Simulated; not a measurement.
# Al4Ca2, r2SCAN: a self-consistent calculation at fixed positions

Program: an electronic-structure code (development build), plane waves with its own PAW datasets. The cell is a known structure type with other elements put in, then strained and with its atoms displaced. It was generated, and needn't be a real material.

## Input

Lengths are in Å, energies in eV and positions fractional. Keys for the starting density, mixing and convergence are left out.

```yaml
crystal:
  lattice:
    - [-0.020545, 3.920624, 3.936478]
    - [4.02861, -0.128063, 4.043996]
    - [3.957886, 3.957419, -0.05734]
  atoms:
    - { symbol: Al, position: [0.603511, 0.616435, 0.598288] }
    - { symbol: Al, position: [0.116517, 0.657262, 0.561372] }
    - { symbol: Al, position: [0.581892, 0.633606, 0.173713] }
    - { symbol: Al, position: [0.653907, 0.099357, 0.691206] }
    - { symbol: Ca, position: [0.96606, 0.108557, 0.945889] }
    - { symbol: Ca, position: [0.312473, 0.261503, 0.202116] }
kpoints:
  mp_grid: { grid: [4, 4, 4], shift: [0.0, 0.5, 0.5] }
magnetization:
  spin_polarized: false
scf:
  occupations: { method: fermi_dirac }
  lower_state_search: "off"
hamiltonian:
  pseudopotentials: { kind: paw }
  xc: r2scan
basis:
  ecutwfc: 500
```

## Result

- Free energy: -5805.1342 eV per cell, -967.5224 eV per atom (its zero depends on the PAW datasets)
- Energy extrapolated to zero smearing: -5805.0885 eV per cell
- Valence electrons: 32
- k-points at the start of the run: 32
- Spin: not polarised

Electrons near each atom are the smooth valence density's integral over a sphere (radii in Å: Al 1.40, Ca 1.40). The spheres may overlap, only waves up to 11 Å⁻¹ are summed, and the values aren't ionic charges.

| Atom | Electrons |
|---|---|
| Al 1 | 2.16 |
| Al 2 | 2.12 |
| Al 3 | 2.20 |
| Al 4 | 2.12 |
| Ca 5 | 8.55 |
| Ca 6 | 8.55 |

Long-wave Fourier components of the smooth valence density, as the integral over the cell of the density times exp(-iG·r), in electrons:

| h k l | d, Å | Re | Im |
|---|---|---|---|
| 0 1 0 | 4.746 | 3.42 | -9.64 |
| 0 0 1 | 4.636 | 6.69 | -3.06 |
| 1 0 0 | 4.580 | 2.07 | -3.34 |
| 1 1 1 | 4.548 | 5.78 | 4.96 |
| 1 1 0 | 4.016 | 0.73 | 0.03 |
| 0 1 1 | 4.003 | 1.16 | -3.94 |
| 1 0 1 | 4.000 | -1.92 | 4.44 |
| 0 1 -1 | 2.894 | 7.78 | -7.28 |
| 1 -1 0 | 2.861 | 8.39 | 2.67 |
| 1 2 1 | 2.852 | 8.84 | -5.24 |
| 1 0 -1 | 2.818 | 9.39 | -4.06 |
| 1 1 2 | 2.798 | 10.2 | 1.75 |
| 2 1 1 | 2.778 | 9.58 | -2.77 |
| 1 2 0 | 2.461 | 4.32 | -0.04 |

This state isn't known to be the ground state.
